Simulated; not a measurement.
# Mg2Sb2Eu, r2SCAN: a self-consistent calculation at fixed positions

Program: an electronic-structure code (development build), plane waves with its own PAW datasets. The cell matches entry 7222675 of the Crystallography Open Database, at 0.984 times its volume per atom.

## Input

Lengths are in Å, energies in eV and positions fractional. Keys for the starting density, mixing and convergence are left out.

```yaml
crystal:
  lattice:
    - [4.669764, 0.0, 0.0]
    - [-2.334882, 4.044135, 0.0]
    - [0.0, 0.0, 7.682483]
  atoms:
    - { symbol: Mg, position: [0.3333, 0.6667, 0.6308] }
    - { symbol: Mg, position: [0.6667, 0.3333, 0.3692] }
    - { symbol: Sb, position: [0.6667, 0.3333, 0.7471] }
    - { symbol: Sb, position: [0.3333, 0.6667, 0.2529] }
    - { symbol: Eu, position: [0.0, 0.0, 0.0] }
kpoints:
  mp_grid: { grid: [5, 5, 3], shift: [0.0, 0.0, 0.0] }
magnetization:
  spin_polarized: false
scf:
  occupations: { method: fermi_dirac }
  lower_state_search: standard
hamiltonian:
  pseudopotentials: { kind: paw }
  xc: r2scan
basis:
  ecutwfc: 500
```

## Result

- Free energy: -25628.1705 eV per cell, -5125.6341 eV per atom (its zero depends on the PAW datasets)
- Energy extrapolated to zero smearing: -25628.0895 eV per cell
- Valence electrons: 67
- k-points at the start of the run: 24
- Spin: not polarised

Electrons near each atom are the smooth valence density's integral over a sphere (radii in Å: Mg 1.40, Sb 1.40, Eu 1.40). The spheres may overlap, only waves up to 11 Å⁻¹ are summed, and the values aren't ionic charges.

| Atom | Electrons |
|---|---|
| Mg 1 | 8.88 |
| Mg 2 | 8.88 |
| Sb 3 | 13.31 |
| Sb 4 | 13.31 |
| Eu 5 | 14.68 |

Long-wave Fourier components of the smooth valence density, as its integral over the cell times exp(-iG·r), in electrons:

| h k l | d, Å | Re | Im |
|---|---|---|---|
| 0 0 1 | 7.683 | 2.10 | 0.00 |
| 1 0 0 | 4.044 | -7.02 | 0.00 |
| 0 1 0 | 4.044 | -7.02 | 0.00 |
| 1 -1 0 | 4.044 | -7.04 | 0.00 |
| 0 0 2 | 3.841 | -11.0 | 0.00 |
| 1 0 1 | 3.579 | 8.29 | 0.00 |
| 1 0 -1 | 3.579 | 24.5 | 0.00 |
| 0 1 1 | 3.579 | 24.5 | 0.00 |
| 0 1 -1 | 3.579 | 8.29 | 0.00 |
| 1 -1 1 | 3.579 | 24.5 | 0.00 |
| 1 -1 -1 | 3.579 | 8.30 | 0.00 |
| 0 1 2 | 2.785 | 29.1 | 0.00 |
| 0 1 -2 | 2.785 | 6.60 | 0.00 |
| 1 0 2 | 2.785 | 6.60 | 0.00 |

This state isn't known to be the ground state.
